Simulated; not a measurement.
# Ir4Al4Ca4, a composed functional: a self-consistent calculation at fixed positions

Program: an electronic-structure code (development build), plane waves with its own PAW datasets. The cell is a known structure type with other elements put in, then strained and with its atoms displaced. It was generated, and needn't be a real material.

## Input

Lengths are in Å, energies in eV and positions fractional. Keys for the starting density, mixing and convergence are left out.

```yaml
crystal:
  lattice:
    - [7.274827, 0.117241, -0.034794]
    - [0.070188, 4.342244, -0.013449]
    - [-0.037689, -0.024335, 7.899742]
  atoms:
    - { symbol: Ir, position: [0.787196, 0.206173, 0.3925] }
    - { symbol: Ir, position: [0.700471, 0.711571, 0.912646] }
    - { symbol: Ir, position: [0.280942, 0.262671, 0.089231] }
    - { symbol: Ir, position: [0.204773, 0.75892, 0.611048] }
    - { symbol: Al, position: [0.14899, 0.264875, 0.420387] }
    - { symbol: Al, position: [0.3447, 0.72763, 0.934709] }
    - { symbol: Al, position: [0.642258, 0.228378, 0.056097] }
    - { symbol: Al, position: [0.867276, 0.79572, 0.556425] }
    - { symbol: Ca, position: [0.468179, 0.759764, 0.293746] }
    - { symbol: Ca, position: [0.02468, 0.232541, 0.814085] }
    - { symbol: Ca, position: [0.992619, 0.734254, 0.165213] }
    - { symbol: Ca, position: [0.528626, 0.242812, 0.685762] }
kpoints:
  mp_grid: { grid: [3, 4, 3], shift: [0.0, 0.5, 0.5] }
magnetization:
  spin_polarized: false
scf:
  occupations: { method: fermi_dirac }
  lower_state_search: "off"
hamiltonian:
  pseudopotentials: { kind: paw }
  xc:
    exchange: { pbe: { weight: 1.0, kappa: 0.526, mu: 0.1056 } }
    correlation: pbe
basis:
  ecutwfc: 420
```

## Result

- Free energy: -56220.1793 eV per cell, -4685.0149 eV per atom (its zero depends on the PAW datasets)
- Energy extrapolated to zero smearing: -56220.1094 eV per cell
- Valence electrons: 120
- k-points at the start of the run: 18
- Spin: not polarised

Electrons near each atom are the smooth valence density's integral over a sphere (radii in Å: Ir 1.40, Al 1.40, Ca 1.40). The spheres may overlap, only waves up to 11 Å⁻¹ are summed, and the values aren't ionic charges.

| Atom | Electrons |
|---|---|
| Ir 1 | 15.97 |
| Ir 2 | 15.99 |
| Ir 3 | 16.03 |
| Ir 4 | 15.94 |
| Al 5 | 2.07 |
| Al 6 | 2.31 |
| Al 7 | 2.28 |
| Al 8 | 2.37 |
| Ca 9 | 8.51 |
| Ca 10 | 8.56 |
| Ca 11 | 8.55 |
| Ca 12 | 8.50 |

Long-wave Fourier components of the smooth valence density, as its integral over the cell times exp(-iG·r), in electrons:

| h k l | d, Å | Re | Im |
|---|---|---|---|
| 0 0 1 | 7.899 | 4.64 | 0.07 |
| 1 0 0 | 7.272 | 0.59 | -1.63 |
| 1 0 -1 | 5.375 | -5.05 | -1.37 |
| 1 0 1 | 5.325 | -1.99 | -0.80 |
| 0 1 0 | 4.340 | 1.26 | 0.10 |
| 0 0 2 | 3.950 | 0.47 | -2.39 |
| 0 1 -1 | 3.814 | -2.21 | 2.68 |
| 0 1 1 | 3.795 | -11.7 | -0.30 |
| 1 1 0 | 3.781 | 2.72 | 0.84 |
| 1 -1 0 | 3.675 | 0.39 | 1.50 |
| 2 0 0 | 3.636 | -17.1 | -4.62 |
| 1 0 -2 | 3.485 | 37.7 | 3.05 |
| 1 0 2 | 3.457 | -36.0 | 0.18 |
| 1 1 -1 | 3.424 | -36.2 | -6.50 |

This state isn't known to be the ground state.
